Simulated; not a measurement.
# SrZrO3K2P2Cu2, PBE +U: a self-consistent calculation at fixed positions

Program: an electronic-structure code (development build), plane waves with its own PAW datasets. The cell is a stack of two films. It was generated, and needn't be a real material.

## Input

Lengths are in Å, energies in eV and positions fractional. Keys for the starting density, mixing and convergence are left out.

```yaml
crystal:
  lattice:
    - [4.147953, 0.00262, 0.053977]
    - [0.00262, 4.015471, -0.024028]
    - [0.162066, -0.072143, 12.449861]
  atoms:
    - { symbol: Sr, position: [0.302574, 0.891507, 0.236043] }
    - { symbol: Zr, position: [0.810355, 0.365975, 0.080433] }
    - { symbol: O, position: [0.83184, 0.363853, 0.227209] }
    - { symbol: O, position: [0.317522, 0.393992, 0.07319] }
    - { symbol: O, position: [0.810415, 0.873002, 0.07541] }
    - { symbol: K, position: [0.743069, 0.413216, 0.796479] }
    - { symbol: K, position: [0.26899, 0.929029, 0.610764] }
    - { symbol: P, position: [0.748475, 0.447667, 0.498313] }
    - { symbol: P, position: [0.262271, 0.921702, 0.901487] }
    - { symbol: Cu, position: [0.750664, 0.911345, 0.390117], spin: 4.0 }
    - { symbol: Cu, position: [0.272592, 0.419005, 0.388301], spin: 4.0 }
kpoints:
  mp_grid: { grid: [4, 5, 2], shift: [0.5, 0.5, 0.5] }
magnetization:
  spin_polarized: true
scf:
  occupations: { method: methfessel_paxton, width: 0.1098 }
  lower_state_search: "off"
hamiltonian:
  pseudopotentials: { kind: paw }
  xc: pbe
  hubbard:
    projectors: all-electron-ortho-atomic
    sites: [{ species: Cu, l: d, u_eff: 6.26 }]
basis:
  ecutwfc: 420
```

## Result

- Free energy: -27269.4059 eV per cell, -2479.0369 eV per atom (its zero depends on the PAW datasets)
- Valence electrons: 106
- Spin: collinear
- Total spin moment of the cell: about -2.0 μB

Electrons near each atom are the smooth valence density's integral over a sphere (radii in Å: Sr 1.40, Zr 1.40, O 0.95, K 1.40, P 1.39, Cu 1.40). The spheres may overlap, only waves up to 11 Å⁻¹ are summed, and the values aren't ionic charges. The spin moments are the program's own, from other spheres that don't overlap.

| Atom | Electrons | Spin moment, μB |
|---|---|---|
| Sr 1 | 8.10 | 0.00 |
| Zr 2 | 10.97 | 0.00 |
| O 3 | 5.71 | -0.01 |
| O 4 | 5.69 | -0.12 |
| O 5 | 5.76 | -0.09 |
| K 6 | 7.89 | -0.06 |
| K 7 | 7.88 | -0.01 |
| P 8 | 4.49 | 0.00 |
| P 9 | 4.01 | -1.11 |
| Cu 10 | 18.48 | 0.00 |
| Cu 11 | 18.42 | 0.00 |

Long-wave Fourier components of the smooth valence density, as its integral over the cell times exp(-iG·r), in electrons:

| h k l | d, Å | Re | Im |
|---|---|---|---|
| 0 0 1 | 12.446 | -11.4 | -33.6 |
| 0 0 2 | 6.223 | 5.53 | 15.1 |
| 0 0 3 | 4.149 | 8.59 | -31.8 |
| 1 0 0 | 4.147 | -0.34 | 6.28 |
| 0 1 0 | 4.015 | -4.55 | -4.70 |
| 1 0 1 | 3.965 | 6.46 | 6.16 |
| 1 0 -1 | 3.904 | 2.48 | 8.68 |
| 0 1 -1 | 3.835 | -4.13 | -7.86 |
| 0 1 1 | 3.808 | -7.35 | -4.50 |
| 1 0 2 | 3.493 | -0.51 | -3.60 |
| 1 0 -2 | 3.410 | 0.91 | 4.54 |
| 0 1 -2 | 3.392 | 1.80 | 2.49 |
| 0 1 2 | 3.356 | -1.90 | -1.32 |
| 0 0 4 | 3.111 | -27.4 | -5.49 |

This state isn't known to be the ground state.
